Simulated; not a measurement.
# Sc2B2O7, revPBE: a self-consistent calculation at fixed positions

Program: an electronic-structure code (development build), plane waves with its own PAW datasets. The cell is a known structure type with other elements put in, then strained and with its atoms displaced. It was generated, and needn't be a real material.

## Input

Lengths are in Å, energies in eV and positions fractional. Keys for the starting density, mixing and convergence are left out.

```yaml
crystal:
  lattice:
    - [3.1509, 4.06407, 0.174921]
    - [3.157547, -4.069151, -0.120016]
    - [0.996816, -0.159511, -4.365943]
  atoms:
    - { symbol: Sc, position: [0.313693, 0.707676, 0.459642] }
    - { symbol: Sc, position: [0.690249, 0.300324, 0.511535] }
    - { symbol: B, position: [0.208391, 0.216307, 0.092223] }
    - { symbol: B, position: [0.789166, 0.777316, 0.933094] }
    - { symbol: O, position: [0.982681, 0.042024, 0.944122] }
    - { symbol: O, position: [0.413146, 0.407505, 0.757788] }
    - { symbol: O, position: [0.607124, 0.586938, 0.200548] }
    - { symbol: O, position: [0.387019, 0.118413, 0.277836] }
    - { symbol: O, position: [0.900144, 0.617238, 0.719897] }
    - { symbol: O, position: [0.595661, 0.890824, 0.727302] }
    - { symbol: O, position: [0.088661, 0.372795, 0.277916] }
kpoints:
  mp_grid: { grid: [4, 4, 4], shift: [0.5, 0.0, 0.0] }
magnetization:
  spin_polarized: false
scf:
  occupations: { method: fermi_dirac, width: 0.0683 }
  lower_state_search: "off"
hamiltonian:
  pseudopotentials: { kind: paw }
  xc: revpbe
basis:
  ecutwfc: 420
```

## Result

- Free energy: -8580.1094 eV per cell, -780.0099 eV per atom (its zero depends on the PAW datasets)
- Energy extrapolated to zero smearing: -8580.0324 eV per cell
- Valence electrons: 70
- k-points at the start of the run: 32
- Spin: not polarised

Electrons near each atom are the smooth valence density's integral over a sphere (radii in Å: Sc 1.40, B 1.15, O 0.95). The spheres may overlap, only waves up to 11 Å⁻¹ are summed, and the values aren't ionic charges.

| Atom | Electrons |
|---|---|
| Sc 1 | 10.00 |
| Sc 2 | 10.27 |
| B 3 | 4.46 |
| B 4 | 4.49 |
| O 5 | 5.81 |
| O 6 | 5.67 |
| O 7 | 5.83 |
| O 8 | 5.90 |
| O 9 | 5.71 |
| O 10 | 5.76 |
| O 11 | 5.79 |

Long-wave Fourier components of the smooth valence density, as its integral over the cell times exp(-iG·r), in electrons:

| h k l | d, Å | Re | Im |
|---|---|---|---|
| 1 0 0 | 4.942 | -8.55 | 1.13 |
| 0 1 0 | 4.875 | -7.67 | -1.97 |
| 0 0 1 | 4.366 | -9.43 | 0.38 |
| 1 -1 0 | 4.059 | 2.25 | 0.67 |
| 0 1 1 | 3.663 | 0.91 | 1.66 |
| 1 0 1 | 3.502 | -0.57 | 2.33 |
| 1 -1 -1 | 3.086 | 17.7 | 0.15 |
| 1 0 -1 | 3.082 | 16.7 | 0.16 |
| 1 1 0 | 3.081 | 0.50 | -2.32 |
| 0 1 -1 | 2.954 | 12.6 | -1.84 |
| 1 -1 1 | 2.871 | 17.3 | 3.33 |
| 1 1 1 | 2.818 | -15.0 | -0.20 |
| 2 -1 0 | 2.490 | 6.72 | 2.44 |
| 2 0 0 | 2.471 | 2.46 | 1.08 |

This state isn't known to be the ground state.
